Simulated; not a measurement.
# Mg16S15, r2SCAN: a self-consistent calculation at fixed positions

Program: an electronic-structure code (development build), plane waves with its own PAW datasets. The cell is a crystal's, with a point defect. It was generated, and needn't be a real material.

## Input

Lengths are in Å, energies in eV and positions fractional. Keys for the starting density, mixing and convergence are left out.

```yaml
crystal:
  lattice:
    - [-5.21064111, 5.21064111, 5.21064111]
    - [5.21064111, -5.21064111, 5.21064111]
    - [5.21064111, 5.21064111, -5.21064111]
  atoms:
    - { symbol: Mg, position: [0.993647546, 0.993647546, 0.0], spin: 0.1667 }
    - { symbol: Mg, position: [0.993647546, 0.25, 0.743647546], spin: 0.1667 }
    - { symbol: Mg, position: [0.0, 0.5, 0.5] }
    - { symbol: Mg, position: [0.0, 0.75, 0.25] }
    - { symbol: Mg, position: [0.25, 0.993647546, 0.743647546], spin: 0.1667 }
    - { symbol: Mg, position: [0.25, 0.25, 0.5] }
    - { symbol: Mg, position: [0.25, 0.506352454, 0.256352454], spin: 0.1667 }
    - { symbol: Mg, position: [0.25, 0.75, 0.0] }
    - { symbol: Mg, position: [0.5, 0.0, 0.5] }
    - { symbol: Mg, position: [0.506352454, 0.25, 0.256352454], spin: 0.1667 }
    - { symbol: Mg, position: [0.506352454, 0.506352454, 0.0], spin: 0.1667 }
    - { symbol: Mg, position: [0.5, 0.75, 0.75] }
    - { symbol: Mg, position: [0.75, 0.0, 0.25] }
    - { symbol: Mg, position: [0.75, 0.25, 0.0] }
    - { symbol: Mg, position: [0.75, 0.5, 0.75] }
    - { symbol: Mg, position: [0.75, 0.75, 0.5] }
    - { symbol: S, position: [0.5, 0.5, 0.5] }
    - { symbol: S, position: [0.5, 0.75, 0.25] }
    - { symbol: S, position: [0.5, 0.0, 0.0] }
    - { symbol: S, position: [0.5, 0.25, 0.75] }
    - { symbol: S, position: [0.75, 0.5, 0.25] }
    - { symbol: S, position: [0.75, 0.75, 0.0] }
    - { symbol: S, position: [0.75, 0.0, 0.75] }
    - { symbol: S, position: [0.75, 0.25, 0.5] }
    - { symbol: S, position: [0.0, 0.5, 0.0] }
    - { symbol: S, position: [0.0, 0.75, 0.75] }
    - { symbol: S, position: [0.0, 0.0, 0.5] }
    - { symbol: S, position: [0.0, 0.25, 0.25] }
    - { symbol: S, position: [0.25, 0.5, 0.75] }
    - { symbol: S, position: [0.25, 0.75, 0.5] }
    - { symbol: S, position: [0.25, 0.0, 0.25] }
kpoints:
  mp_grid: { grid: [3, 3, 3], shift: [0.0, 0.0, 0.0] }
magnetization:
  spin_polarized: true
scf:
  occupations: { method: fermi_dirac, width: 0.0167 }
hamiltonian:
  pseudopotentials: { kind: paw }
  xc: r2scan
basis:
  ecutwfc: 500
total_charge: 1
```

## Result

- Free energy: -44466.6087 eV per cell, -1434.4067 eV per atom (its zero depends on the PAW datasets)
- Energy extrapolated to zero smearing: -44466.6087 eV per cell
- Valence electrons: 249
- k-points at the start of the run: 4
- Spin: collinear

Electrons near each atom are the smooth valence density's integral over a sphere (radii in Å: Mg 1.40, S 1.32). The spheres may overlap, only waves up to 11 Å⁻¹ are summed, and the values aren't ionic charges. The spin moments are the program's own, from other spheres that don't overlap.

| Atom | Electrons | Spin moment, μB |
|---|---|---|
| Mg 1 | 8.89 | 0.01 |
| Mg 2 | 8.89 | 0.01 |
| Mg 3 | 8.94 | 0.00 |
| Mg 4 | 8.94 | 0.00 |
| Mg 5 | 8.89 | 0.01 |
| Mg 6 | 8.94 | 0.00 |
| Mg 7 | 8.89 | 0.01 |
| Mg 8 | 8.94 | 0.00 |
| Mg 9 | 8.94 | 0.00 |
| Mg 10 | 8.89 | 0.01 |
| Mg 11 | 8.89 | 0.01 |
| Mg 12 | 8.94 | 0.00 |
| Mg 13 | 8.94 | 0.00 |
| Mg 14 | 8.94 | 0.00 |
| Mg 15 | 8.94 | 0.00 |
| Mg 16 | 8.94 | 0.00 |
| S 17 | 5.47 | 0.01 |
| S 18 | 5.47 | 0.01 |
| S 19 | 5.47 | 0.01 |
| S 20 | 5.47 | 0.01 |
| S 21 | 5.47 | 0.01 |
| S 22 | 5.50 | 0.01 |
| S 23 | 5.47 | 0.01 |
| S 24 | 5.50 | 0.01 |
| S 25 | 5.47 | 0.01 |
| S 26 | 5.47 | 0.01 |
| S 27 | 5.47 | 0.01 |
| S 28 | 5.47 | 0.01 |
| S 29 | 5.47 | 0.01 |
| S 30 | 5.50 | 0.01 |
| S 31 | 5.47 | 0.01 |

Long-wave Fourier components of the smooth valence density, as its integral over the cell times exp(-iG·r), in electrons:

| h k l | d, Å | Re | Im |
|---|---|---|---|
| 0 0 1 | 7.369 | -6.84 | 0.00 |
| 0 1 0 | 7.369 | 0.00 | 6.84 |
| 0 1 -1 | 7.369 | 0.00 | 6.84 |
| 1 0 0 | 7.369 | 0.00 | 6.84 |
| 1 0 -1 | 7.369 | 0.00 | 6.84 |
| 1 -1 0 | 7.369 | -6.84 | 0.00 |
| 1 1 -1 | 5.211 | 4.72 | 0.00 |
| 1 -1 1 | 5.211 | -4.72 | 0.00 |
| 1 -1 -1 | 5.211 | -4.72 | 0.00 |
| 0 1 1 | 4.255 | 0.00 | 5.39 |
| 0 1 -2 | 4.255 | 0.00 | 5.39 |
| 0 2 -1 | 4.255 | 5.39 | 0.00 |
| 1 0 1 | 4.255 | 0.00 | 5.39 |
| 1 0 -2 | 4.255 | 0.00 | 5.39 |

This state isn't known to be the ground state.
